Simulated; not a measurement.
# Al6O12Gd, PBE: a self-consistent calculation at fixed positions

Program: an electronic-structure code (development build), plane waves with its own PAW datasets. The cell is a stack of two films. It was generated, and needn't be a real material.

## Input

Lengths are in Å, energies in eV and positions fractional. Keys for the starting density, mixing and convergence are left out.

```yaml
crystal:
  lattice:
    - [4.922242, 0.008261, -0.005582]
    - [-1.226874, -4.65808, -0.007673]
    - [-0.010677, 0.018375, 9.447769]
  atoms:
    - { symbol: Al, position: [0.570261, 0.651854, 0.313077] }
    - { symbol: Al, position: [0.567419, 0.679202, 0.041371] }
    - { symbol: Al, position: [0.24547, 0.002082, 0.244686] }
    - { symbol: Al, position: [0.899964, 0.310094, 0.09092] }
    - { symbol: O, position: [0.564185, 0.971172, 0.17305] }
    - { symbol: O, position: [0.890546, 0.683363, 0.179716] }
    - { symbol: O, position: [0.276654, 0.336416, 0.173034] }
    - { symbol: O, position: [0.243949, 0.707699, 0.390618] }
    - { symbol: O, position: [0.910832, 0.980599, 0.379921] }
    - { symbol: O, position: [0.547523, 0.272583, 0.378349] }
    - { symbol: Gd, position: [0.352417, 0.487062, 0.562894] }
    - { symbol: Al, position: [0.874351, 0.978136, 0.737197] }
    - { symbol: Al, position: [0.372037, 0.00109, 0.896627] }
    - { symbol: O, position: [0.04629, 0.796998, 0.881806] }
    - { symbol: O, position: [0.557136, 0.781452, 0.747469] }
    - { symbol: O, position: [0.967556, 0.77271, 0.557572] }
    - { symbol: O, position: [0.686309, 0.181937, 0.856939] }
    - { symbol: O, position: [0.176476, 0.19298, 0.756648] }
    - { symbol: O, position: [0.714373, 0.155798, 0.56316] }
kpoints:
  mp_grid: { grid: [4, 4, 2], shift: [0.5, 0.5, 0.0] }
magnetization:
  spin_polarized: false
scf:
  occupations: { method: fermi_dirac }
  lower_state_search: "off"
hamiltonian:
  pseudopotentials: { kind: paw }
  xc: pbe
basis:
  ecutwfc: 420
```

## Result

- Free energy: -19356.5869 eV per cell, -1018.7677 eV per atom (its zero depends on the PAW datasets)
- Energy extrapolated to zero smearing: -19356.1114 eV per cell
- Valence electrons: 108
- k-points at the start of the run: 16
- Spin: not polarised

Electrons near each atom are the smooth valence density's integral over a sphere (radii in Å: Al 1.40, O 0.95, Gd 1.40). The spheres may overlap, only waves up to 11 Å⁻¹ are summed, and the values aren't ionic charges.

| Atom | Electrons |
|---|---|
| Al 1 | 3.26 |
| Al 2 | 2.45 |
| Al 3 | 3.88 |
| Al 4 | 2.09 |
| O 5 | 5.84 |
| O 6 | 5.72 |
| O 7 | 5.76 |
| O 8 | 5.75 |
| O 9 | 5.44 |
| O 10 | 5.61 |
| Gd 11 | 15.89 |
| Al 12 | 5.31 |
| Al 13 | 4.46 |
| O 14 | 5.73 |
| O 15 | 5.76 |
| O 16 | 5.38 |
| O 17 | 5.75 |
| O 18 | 5.82 |
| O 19 | 5.34 |

Long-wave Fourier components of the smooth valence density, as its integral over the cell times exp(-iG·r), in electrons:

| h k l | d, Å | Re | Im |
|---|---|---|---|
| 0 0 1 | 9.448 | -18.0 | 1.09 |
| 1 0 0 | 4.758 | -7.43 | -4.61 |
| 0 0 2 | 4.724 | -3.75 | -2.77 |
| 0 1 0 | 4.656 | 2.33 | 3.38 |
| 1 0 -1 | 4.255 | 3.88 | 6.43 |
| 1 0 1 | 4.244 | 6.21 | 7.10 |
| 0 1 -1 | 4.183 | 7.61 | -1.03 |
| 0 1 1 | 4.170 | 11.6 | 1.59 |
| 1 -1 0 | 3.859 | 7.61 | 5.58 |
| 1 -1 1 | 3.573 | -12.8 | -5.24 |
| 1 -1 -1 | 3.571 | 0.01 | -10.5 |
| 1 0 -2 | 3.357 | 4.64 | -7.32 |
| 1 0 2 | 3.347 | -2.29 | 3.90 |
| 0 1 -2 | 3.322 | -9.38 | -11.0 |

This state isn't known to be the ground state.
